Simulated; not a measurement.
# In5CoHoNi, PBE: a self-consistent calculation at fixed positions

Program: an electronic-structure code (development build), plane waves with its own PAW datasets. The cell is a crystal's, with a point defect. It was generated, and needn't be a real material.

## Input

Lengths are in Å, energies in eV and positions fractional. Keys for the starting density, mixing and convergence are left out.

```yaml
crystal:
  lattice:
    - [4.594341, 0.015285, 0.00621]
    - [0.015285, 4.548103, -0.007401]
    - [0.010121, -0.012062, 7.490226]
  atoms:
    - { symbol: In, position: [0.028435, 0.571474, 0.293153] }
    - { symbol: In, position: [0.464871, 0.018265, 0.333956] }
    - { symbol: In, position: [0.983676, 0.501118, 0.685906] }
    - { symbol: In, position: [0.531297, 0.998683, 0.692215] }
    - { symbol: Co, position: [0.976398, 0.989269, 0.486257] }
    - { symbol: In, position: [0.473063, 0.547131, 0.977993] }
    - { symbol: Ho, position: [0.997686, 0.041576, 0.999972] }
    - { symbol: Ni, position: [0.476707, 0.589664, 0.480058] }
kpoints:
  mp_grid: { grid: [4, 4, 3], shift: [0.0, 0.5, 0.0] }
magnetization:
  spin_polarized: false
scf:
  occupations: { method: fermi_dirac }
  lower_state_search: "off"
hamiltonian:
  pseudopotentials: { kind: paw }
  xc: pbe
basis:
  ecutwfc: 420
```

## Result

- Free energy: -50271.7034 eV per cell, -6283.9629 eV per atom (its zero depends on the PAW datasets)
- Energy extrapolated to zero smearing: -50271.3256 eV per cell
- Valence electrons: 121
- k-points at the start of the run: 24
- Spin: not polarised

Electrons near each atom are the smooth valence density's integral over a sphere (radii in Å: In 1.40, Co 1.39, Ho 1.40, Ni 1.38). The spheres may overlap, only waves up to 11 Å⁻¹ are summed, and the values aren't ionic charges.

| Atom | Electrons |
|---|---|
| In 1 | 11.71 |
| In 2 | 11.84 |
| In 3 | 11.58 |
| In 4 | 11.70 |
| Co 5 | 16.81 |
| In 6 | 11.52 |
| Ho 7 | 19.01 |
| Ni 8 | 17.89 |

Long-wave Fourier components of the smooth valence density, as its integral over the cell times exp(-iG·r), in electrons:

| h k l | d, Å | Re | Im |
|---|---|---|---|
| 0 0 1 | 7.490 | -20.0 | -1.61 |
| 1 0 0 | 4.594 | 6.33 | -2.55 |
| 0 1 0 | 4.548 | 9.11 | 11.4 |
| 1 0 1 | 3.921 | 3.73 | -2.32 |
| 1 0 -1 | 3.912 | 15.2 | 0.80 |
| 0 1 -1 | 3.893 | -0.42 | -10.5 |
| 0 1 1 | 3.882 | 6.65 | -11.6 |
| 0 0 2 | 3.745 | 27.4 | 8.60 |
| 1 1 0 | 3.243 | 17.1 | -2.80 |
| 1 -1 0 | 3.221 | 13.4 | 13.7 |
| 1 1 -1 | 2.977 | 4.11 | 0.62 |
| 1 1 1 | 2.976 | 9.29 | -5.52 |
| 1 -1 1 | 2.964 | 3.78 | -3.43 |
| 1 -1 -1 | 2.955 | 11.8 | 0.78 |

This state isn't known to be the ground state.
